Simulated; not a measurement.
# AgF11FeCo2, r2SCAN: a self-consistent calculation at fixed positions

Program: an electronic-structure code (development build), plane waves with its own PAW datasets. The cell is a known structure type with other elements put in, at an estimated volume. It was generated, and needn't be a real material.

## Input

Lengths are in Å, energies in eV and positions fractional. Keys for the starting density, mixing and convergence are left out.

```yaml
crystal:
  lattice:
    - [4.48334884, 3.35184417, 0.0]
    - [4.48334884, -3.35184417, 0.0]
    - [3.24746725, 0.0, -6.73871659]
  atoms:
    - { symbol: Ag, position: [0.0, 0.0, 0.0] }
    - { symbol: F, position: [0.233, 0.8, 0.6902] }
    - { symbol: F, position: [0.2, 0.767, 0.3098] }
    - { symbol: F, position: [0.767, 0.2, 0.3098] }
    - { symbol: F, position: [0.8, 0.233, 0.6902] }
    - { symbol: Fe, position: [0.0, 0.0, 0.5] }
    - { symbol: F, position: [0.2777, 0.2777, 0.8882] }
    - { symbol: F, position: [0.7223, 0.7223, 0.1118] }
    - { symbol: F, position: [0.3369, 0.6631, 0.0] }
    - { symbol: F, position: [0.6631, 0.3369, 0.0] }
    - { symbol: Co, position: [0.5068, 0.5068, 0.7637] }
    - { symbol: Co, position: [0.4932, 0.4932, 0.2363] }
    - { symbol: F, position: [0.2556, 0.2556, 0.3457] }
    - { symbol: F, position: [0.7444, 0.7444, 0.6543] }
    - { symbol: F, position: [0.5, 0.5, 0.5] }
kpoints:
  mp_grid: { grid: [4, 4, 3], shift: [0.0, 0.0, 0.5] }
magnetization:
  spin_polarized: false
scf:
  occupations: { method: fermi_dirac }
  lower_state_search: "off"
hamiltonian:
  pseudopotentials: { kind: paw }
  xc: r2scan
basis:
  ecutwfc: 500
```

## Result

- Free energy: -31251.3621 eV per cell, -2083.4241 eV per atom (its zero depends on the PAW datasets)
- Energy extrapolated to zero smearing: -31251.1319 eV per cell
- Valence electrons: 146
- k-points at the start of the run: 17
- Spin: not polarised

Electrons near each atom are the smooth valence density's integral over a sphere (radii in Å: Ag 1.40, F 0.96, Fe 1.40, Co 1.39). The spheres may overlap, only waves up to 11 Å⁻¹ are summed, and the values aren't ionic charges.

| Atom | Electrons |
|---|---|
| Ag 1 | 17.66 |
| F 2 | 6.67 |
| F 3 | 6.67 |
| F 4 | 6.67 |
| F 5 | 6.67 |
| Fe 6 | 15.13 |
| F 7 | 6.69 |
| F 8 | 6.69 |
| F 9 | 6.66 |
| F 10 | 6.66 |
| Co 11 | 16.95 |
| Co 12 | 16.95 |
| F 13 | 6.69 |
| F 14 | 6.69 |
| F 15 | 6.65 |

Long-wave Fourier components of the smooth valence density, as its integral over the cell times exp(-iG·r), in electrons:

| h k l | d, Å | Re | Im |
|---|---|---|---|
| 0 0 1 | 6.739 | 4.80 | 0.00 |
| 0 1 0 | 5.159 | -10.2 | 0.00 |
| 1 0 0 | 5.159 | -10.2 | 0.00 |
| 0 1 1 | 4.787 | -6.85 | 0.00 |
| 1 0 1 | 4.787 | -6.85 | 0.00 |
| 1 1 1 | 4.410 | 4.99 | 0.00 |
| 1 1 0 | 4.039 | 73.0 | 0.00 |
| 0 1 -1 | 3.638 | -0.88 | 0.00 |
| 1 0 -1 | 3.638 | -0.88 | 0.00 |
| 1 1 2 | 3.418 | -4.40 | 0.00 |
| 0 0 2 | 3.369 | -1.94 | 0.00 |
| 1 -1 0 | 3.352 | 53.4 | 0.00 |
| 0 1 2 | 3.266 | 55.9 | 0.00 |
| 1 0 2 | 3.266 | 55.9 | 0.00 |

This state isn't known to be the ground state.
